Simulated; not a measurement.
# O2HgCs2, HSE06: a self-consistent calculation at fixed positions

Program: an electronic-structure code (development build), plane waves with its own PAW datasets. The cell matches entry 1537428 of the Crystallography Open Database, at 0.994 times its volume per atom.

## Input

Lengths are in Å, energies in eV and positions fractional. Keys for the starting density, mixing and convergence are left out.

```yaml
crystal:
  lattice:
    - [0.0, 4.341553, 0.0]
    - [4.341553, 0.0, 0.0]
    - [2.170776, 2.170776, -7.240911]
  atoms:
    - { symbol: O, position: [0.136, 0.136, 0.728] }
    - { symbol: O, position: [0.864, 0.864, 0.272] }
    - { symbol: Hg, position: [0.0, 0.0, 0.0] }
    - { symbol: Cs, position: [0.343, 0.343, 0.314] }
    - { symbol: Cs, position: [0.657, 0.657, 0.686] }
kpoints:
  mp_grid: { grid: [3, 3, 2], shift: [0, 0, 0] }
magnetization:
  spin_polarized: false
scf:
  occupations: { method: methfessel_paxton, width: 0.0335 }
hamiltonian:
  pseudopotentials: { kind: paw }
  xc: hse06
basis:
  ecutwfc: 420
```

## Result

The hybrid ran on the mesh above. Its free energy and density were then corrected to a 4×4×3 mesh, by adding the change that a PBE run showed between the two meshes.

- Free energy: -26302.3424 eV per cell, -5260.4685 eV per atom (its zero depends on the PAW datasets)
- Valence electrons: 50
- k-points at the start of the run: 8
- Spin: not polarised

Electrons near each atom are the smooth valence density's integral over a sphere (radii in Å: O 0.95, Hg 1.40, Cs 1.40). The spheres may overlap, only waves up to 11 Å⁻¹ are summed, and the values aren't ionic charges.

| Atom | Electrons |
|---|---|
| O 1 | 5.61 |
| O 2 | 5.61 |
| Hg 3 | 18.90 |
| Cs 4 | 6.71 |
| Cs 5 | 6.71 |

Long-wave Fourier components of the smooth valence density, as its integral over the cell times exp(-iG·r), in electrons:

| h k l | d, Å | Re | Im |
|---|---|---|---|
| 0 0 1 | 7.241 | 10.8 | 0.00 |
| 0 1 0 | 4.159 | 17.0 | 0.00 |
| 0 1 1 | 4.159 | 17.0 | 0.00 |
| 1 0 0 | 4.159 | 17.0 | 0.00 |
| 1 0 1 | 4.159 | 17.0 | 0.00 |
| 0 0 2 | 3.620 | -1.61 | 0.00 |
| 0 1 2 | 3.228 | 11.9 | 0.00 |
| 0 1 -1 | 3.228 | 11.9 | 0.00 |
| 1 0 2 | 3.228 | 11.9 | 0.00 |
| 1 0 -1 | 3.228 | 11.9 | 0.00 |
| 1 1 1 | 3.070 | 28.2 | 0.00 |
| 1 -1 0 | 3.070 | 28.2 | 0.00 |
| 1 1 0 | 2.826 | 8.55 | 0.00 |
| 1 1 2 | 2.826 | 8.55 | 0.00 |

This state isn't known to be the ground state.
